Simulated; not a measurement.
# Cu2FeSnS4, a composed functional +U: a self-consistent calculation at fixed positions

Program: an electronic-structure code (development build), plane waves with its own PAW datasets. The cell matches entry 9004745 of the Crystallography Open Database, at 1.032 times its volume per atom.

## Input

Lengths are in Å, energies in eV and positions fractional. Keys for the starting density, mixing and convergence are left out.

```yaml
crystal:
  lattice:
    - [0.0, 5.506246, 0.0]
    - [5.506246, 0.0, 0.0]
    - [2.753123, 2.753123, -5.418846]
  atoms:
    - { symbol: Cu, position: [0.75, 0.25, 0.5] }
    - { symbol: Cu, position: [0.25, 0.75, 0.5] }
    - { symbol: Fe, position: [0.0, 0.0, 0.0] }
    - { symbol: Sn, position: [0.5, 0.5, 0.0] }
    - { symbol: S, position: [0.62593, 0.62593, 0.25976] }
    - { symbol: S, position: [0.37407, 0.88569, 0.74024] }
    - { symbol: S, position: [0.11431, 0.11431, 0.25976] }
    - { symbol: S, position: [0.88569, 0.37407, 0.74024] }
kpoints:
  mp_grid: { grid: [4, 4, 4], shift: [0.0, 0.0, 0.5] }
magnetization:
  spin_polarized: false
scf:
  occupations: { method: fermi_dirac, width: 0.038 }
  lower_state_search: "off"
hamiltonian:
  pseudopotentials: { kind: paw }
  xc: { exchange: { rpbe: 0.19, pbe: 0.81 }, correlation: pbe }
  hubbard:
    projectors: all-electron-ortho-atomic
    sites:
      - { species: Cu, l: d, u_eff: 4.23 }
      - { species: Fe, l: d, u_eff: 5.17 }
basis:
  ecutwfc: 420
```

## Result

- Free energy: -27366.8627 eV per cell, -3420.8578 eV per atom (its zero depends on the PAW datasets)
- Energy extrapolated to zero smearing: -27366.8456 eV per cell
- Valence electrons: 92
- k-points at the start of the run: 11
- Spin: not polarised

Electrons near each atom are the smooth valence density's integral over a sphere (radii in Å: Cu 1.40, Fe 1.40, Sn 1.40, S 1.32). The spheres may overlap, only waves up to 11 Å⁻¹ are summed, and the values aren't ionic charges.

| Atom | Electrons |
|---|---|
| Cu 1 | 18.68 |
| Cu 2 | 18.68 |
| Fe 3 | 15.49 |
| Sn 4 | 12.34 |
| S 5 | 5.41 |
| S 6 | 5.41 |
| S 7 | 5.41 |
| S 8 | 5.41 |

Eigenvalues of the Hubbard occupation matrices (for one spin):

- Cu 1 3d: 0.98 0.98 0.98 0.99 0.99
- Cu 2 3d: 0.98 0.98 0.98 0.99 0.99
- Fe 3 3d: 0.14 0.65 0.65 0.96 0.99

Long-wave Fourier components of the smooth valence density, as its integral over the cell times exp(-iG·r), in electrons:

| h k l | d, Å | Re | Im |
|---|---|---|---|
| 0 0 1 | 5.419 | -10.2 | 0.00 |
| 0 1 0 | 4.909 | 3.38 | 0.00 |
| 0 1 1 | 4.909 | 3.38 | 0.00 |
| 1 0 0 | 4.909 | 3.38 | 0.00 |
| 1 0 1 | 4.909 | 3.38 | 0.00 |
| 1 1 1 | 3.893 | -9.61 | 0.00 |
| 1 -1 0 | 3.893 | -9.61 | 0.00 |
| 1 1 0 | 3.162 | 50.0 | -11.4 |
| 1 1 2 | 3.162 | 50.0 | 11.4 |
| 1 -1 1 | 3.162 | 50.0 | -11.4 |
| 1 -1 -1 | 3.162 | 50.0 | 11.4 |
| 0 1 2 | 3.021 | 3.05 | 0.00 |
| 0 1 -1 | 3.021 | 3.05 | 0.00 |
| 1 0 2 | 3.021 | 3.05 | 0.00 |

A later search on this cell and these settings reached a state 125 meV per atom lower, so the state above isn't the ground state.
